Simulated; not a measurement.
# Re2B4, PBE with spin-orbit coupling: a self-consistent calculation at fixed positions

Program: an electronic-structure code (development build), plane waves with its own PAW datasets. The cell is strained, with displaced atoms. It was generated, and needn't be a real material.

## Input

Lengths are in Å, energies in eV and positions fractional. Keys for the starting density, mixing and convergence are left out.

```yaml
crystal:
  lattice:
    - [1.441019, 2.451312, 0.009598]
    - [-1.458007, 2.46112, -0.005946]
    - [0.040084, 0.005437, 7.441379]
  atoms:
    - { symbol: Re, position: [0.344083, 0.358632, 0.249796], spin: 2, spin_axis: [0.00539, 0.00073, 0.99999] }
    - { symbol: Re, position: [0.678089, 0.676099, 0.73012], spin: 2, spin_axis: [0.00539, 0.00073, 0.99999] }
    - { symbol: B, position: [0.291379, 0.261237, 0.537392] }
    - { symbol: B, position: [0.65861, 0.691611, 0.037907] }
    - { symbol: B, position: [0.3269, 0.416227, 0.933954] }
    - { symbol: B, position: [0.754807, 0.559702, 0.458173] }
kpoints:
  mp_grid: { grid: [7, 7, 3], shift: [0.0, 0.0, 0.5] }
magnetization:
  noncollinear: true
  spin_orbit: true
scf:
  occupations: { method: fermi_dirac }
hamiltonian:
  pseudopotentials: { kind: paw_fr }
  xc: pbe
basis:
  ecutwfc: 420
```

## Result

- Free energy: -22413.9694 eV per cell, -3735.6616 eV per atom (its zero depends on the PAW datasets)
- Energy extrapolated to zero smearing: -22413.9472 eV per cell
- Valence electrons: 42
- k-points at the start of the run: 147
- Spin: spinor wavefunctions, with every site's spin moment under 0.01 μB

Electrons near each atom are the smooth valence density's integral over a sphere (radii in Å: Re 1.40, B 1.15). The spheres may overlap, only waves up to 11 Å⁻¹ are summed, and the values aren't ionic charges.

| Atom | Electrons |
|---|---|
| Re 1 | 14.19 |
| Re 2 | 14.46 |
| B 3 | 3.89 |
| B 4 | 3.40 |
| B 5 | 3.45 |
| B 6 | 3.88 |

Long-wave Fourier components of the smooth valence density, as its integral over the cell times exp(-iG·r), in electrons:

| h k l | d, Å | Re | Im |
|---|---|---|---|
| 0 0 1 | 7.441 | -1.80 | 0.27 |
| 0 0 2 | 3.720 | -13.6 | -1.90 |
| 0 1 0 | 2.504 | -9.47 | 0.55 |
| 1 0 0 | 2.489 | -7.66 | 0.44 |
| 0 0 3 | 2.480 | 1.93 | 0.68 |
| 1 1 0 | 2.456 | -7.72 | 0.58 |
| 0 1 -1 | 2.379 | 9.74 | -0.78 |
| 1 0 1 | 2.368 | -9.89 | -0.08 |
| 0 1 1 | 2.367 | -9.20 | 1.40 |
| 1 0 -1 | 2.353 | 9.04 | -1.31 |
| 1 1 1 | 2.333 | 10.7 | -0.62 |
| 1 1 -1 | 2.331 | -8.34 | 3.09 |
| 0 1 -2 | 2.086 | 2.84 | -0.43 |
| 1 0 2 | 2.079 | 5.32 | 0.46 |

This state isn't known to be the ground state.
